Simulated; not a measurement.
# Ag4Au4Rb4, LDA: a self-consistent calculation at fixed positions

Program: an electronic-structure code (development build), plane waves with its own PAW datasets. The cell is a known structure type with other elements put in, at an estimated volume. It was generated, and needn't be a real material.

## Input

Lengths are in Å, energies in eV and positions fractional. Keys for the starting density, mixing and convergence are left out.

```yaml
crystal:
  lattice:
    - [0.0, 0.0, 5.951173]
    - [5.261067, -5.261067, 2.975586]
    - [5.261067, 5.261067, -2.975586]
  atoms:
    - { symbol: Ag, position: [0.1457, 0.0, 0.2914] }
    - { symbol: Ag, position: [0.1457, 0.7086, 0.0] }
    - { symbol: Ag, position: [0.8543, 0.0, 0.7086] }
    - { symbol: Ag, position: [0.8543, 0.2914, 0.0] }
    - { symbol: Au, position: [0.0, 0.2893, 0.2893] }
    - { symbol: Au, position: [0.2893, 0.7107, 0.2893] }
    - { symbol: Au, position: [0.0, 0.7107, 0.7107] }
    - { symbol: Au, position: [0.7107, 0.2893, 0.7107] }
    - { symbol: Rb, position: [0.1837, 0.3163, 0.6837] }
    - { symbol: Rb, position: [0.5, 0.3163, 0.3163] }
    - { symbol: Rb, position: [0.8163, 0.6837, 0.3163] }
    - { symbol: Rb, position: [0.5, 0.6837, 0.6837] }
kpoints:
  mp_grid: { grid: [4, 3, 3], shift: [0.0, 0.5, 0.5] }
magnetization:
  spin_polarized: false
scf:
  occupations: { method: fermi_dirac, width: 0.0344 }
  lower_state_search: "off"
hamiltonian:
  pseudopotentials: { kind: paw }
  xc: lda
basis:
  ecutwfc: 420
```

## Result

- Free energy: -93958.5967 eV per cell, -7829.8831 eV per atom (its zero depends on the PAW datasets)
- Energy extrapolated to zero smearing: -93958.5865 eV per cell
- Valence electrons: 188
- k-points at the start of the run: 14
- Spin: not polarised

Electrons near each atom are the smooth valence density's integral over a sphere (radii in Å: Ag 1.40, Au 1.40, Rb 1.40). The spheres may overlap, only waves up to 11 Å⁻¹ are summed, and the values aren't ionic charges.

| Atom | Electrons |
|---|---|
| Ag 1 | 18.94 |
| Ag 2 | 18.94 |
| Ag 3 | 18.94 |
| Ag 4 | 18.94 |
| Au 5 | 18.61 |
| Au 6 | 18.61 |
| Au 7 | 18.61 |
| Au 8 | 18.61 |
| Rb 9 | 7.56 |
| Rb 10 | 7.57 |
| Rb 11 | 7.56 |
| Rb 12 | 7.57 |

Long-wave Fourier components of the smooth valence density, as its integral over the cell times exp(-iG·r), in electrons:

| h k l | d, Å | Re | Im |
|---|---|---|---|
| 0 0 1 | 7.440 | -3.32 | 0.00 |
| 0 1 0 | 7.440 | -3.32 | 0.00 |
| 0 1 1 | 5.261 | -8.76 | 0.00 |
| 0 1 -1 | 5.261 | -8.77 | 0.00 |
| 1 1 -1 | 5.180 | 56.3 | 0.00 |
| 1 0 0 | 5.180 | 56.3 | 0.00 |
| 1 0 -1 | 5.180 | 56.3 | 0.00 |
| 1 1 0 | 5.180 | 56.3 | 0.00 |
| 0 0 2 | 3.720 | -58.6 | 0.00 |
| 0 2 0 | 3.720 | -58.6 | 0.00 |
| 1 0 -2 | 3.691 | -28.6 | 0.00 |
| 1 1 -2 | 3.691 | -28.6 | 0.00 |
| 1 2 -1 | 3.691 | -28.6 | 0.00 |
| 1 0 1 | 3.691 | -28.6 | 0.00 |

This state isn't known to be the ground state.
